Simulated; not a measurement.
# O6CdV2, PBE +U: a self-consistent calculation at fixed positions

Program: an electronic-structure code (development build), plane waves with its own PAW datasets. The cell is a crystal's, with a point defect. It was generated, and needn't be a real material.

## Input

Lengths are in Å, energies in eV and positions fractional. Keys for the starting density, mixing and convergence are left out.

```yaml
crystal:
  lattice:
    - [-0.010735, 3.618231, 0.003916]
    - [4.733944, -1.823194, 0.003088]
    - [2.635195, -0.014969, -6.532427]
  atoms:
    - { symbol: O, position: [0.296907, 0.602674, 0.562371] }
    - { symbol: O, position: [0.694055, 0.378142, 0.44057] }
    - { symbol: Cd, position: [0.011165, 0.996594, 0.005917] }
    - { symbol: V, position: [0.179417, 0.367141, 0.3674], spin: 2.0 }
    - { symbol: V, position: [0.811208, 0.623071, 0.641023], spin: 2.0 }
    - { symbol: O, position: [0.332886, 0.663823, 0.119171] }
    - { symbol: O, position: [0.671848, 0.337697, 0.871961] }
    - { symbol: O, position: [0.021179, 0.056065, 0.300269] }
    - { symbol: O, position: [0.97125, 0.93736, 0.701496] }
kpoints:
  mp_grid: { grid: [5, 4, 3], shift: [0.5, 0.5, 0.0] }
magnetization:
  spin_polarized: true
scf:
  occupations: { method: fermi_dirac, width: 0.03 }
  lower_state_search: "off"
hamiltonian:
  pseudopotentials: { kind: paw }
  xc: pbe
  hubbard:
    projectors: all-electron-ortho-atomic
    sites: [{ species: V, l: d, u_eff: 2.28 }]
basis:
  ecutwfc: 420
```

## Result

- Free energy: -17482.6731 eV per cell, -1942.5192 eV per atom (its zero depends on the PAW datasets)
- Energy extrapolated to zero smearing: -17482.6731 eV per cell
- Valence electrons: 82
- k-points at the start of the run: 30
- Spin: collinear, with every site's spin moment under 0.01 μB

Electrons near each atom are the smooth valence density's integral over a sphere (radii in Å: O 0.95, Cd 1.40, V 1.40). The spheres may overlap, only waves up to 11 Å⁻¹ are summed, and the values aren't ionic charges.

| Atom | Electrons |
|---|---|
| O 1 | 5.74 |
| O 2 | 5.74 |
| Cd 3 | 18.61 |
| V 4 | 13.76 |
| V 5 | 14.04 |
| O 6 | 5.61 |
| O 7 | 5.68 |
| O 8 | 5.68 |
| O 9 | 5.68 |

Long-wave Fourier components of the smooth valence density, as its integral over the cell times exp(-iG·r), in electrons:

| h k l | d, Å | Re | Im |
|---|---|---|---|
| 0 0 1 | 6.535 | -2.78 | 0.06 |
| 0 1 1 | 4.502 | 15.0 | -0.05 |
| 0 1 0 | 4.387 | -1.38 | -0.31 |
| 1 -1 0 | 3.350 | 21.8 | -1.12 |
| 1 0 0 | 3.339 | 23.0 | -0.59 |
| 0 1 2 | 3.269 | 30.0 | -0.72 |
| 0 0 2 | 3.268 | 10.8 | -0.97 |
| 1 -1 -1 | 3.174 | -9.19 | -1.01 |
| 1 0 1 | 3.158 | -9.26 | -1.61 |
| 0 1 -1 | 3.140 | 30.8 | 2.69 |
| 1 -1 1 | 2.821 | 21.3 | -1.80 |
| 1 0 -1 | 2.818 | 20.1 | -0.21 |
| 1 -1 -2 | 2.529 | 4.77 | 0.92 |
| 1 0 2 | 2.518 | 4.28 | -2.42 |

This state isn't known to be the ground state.
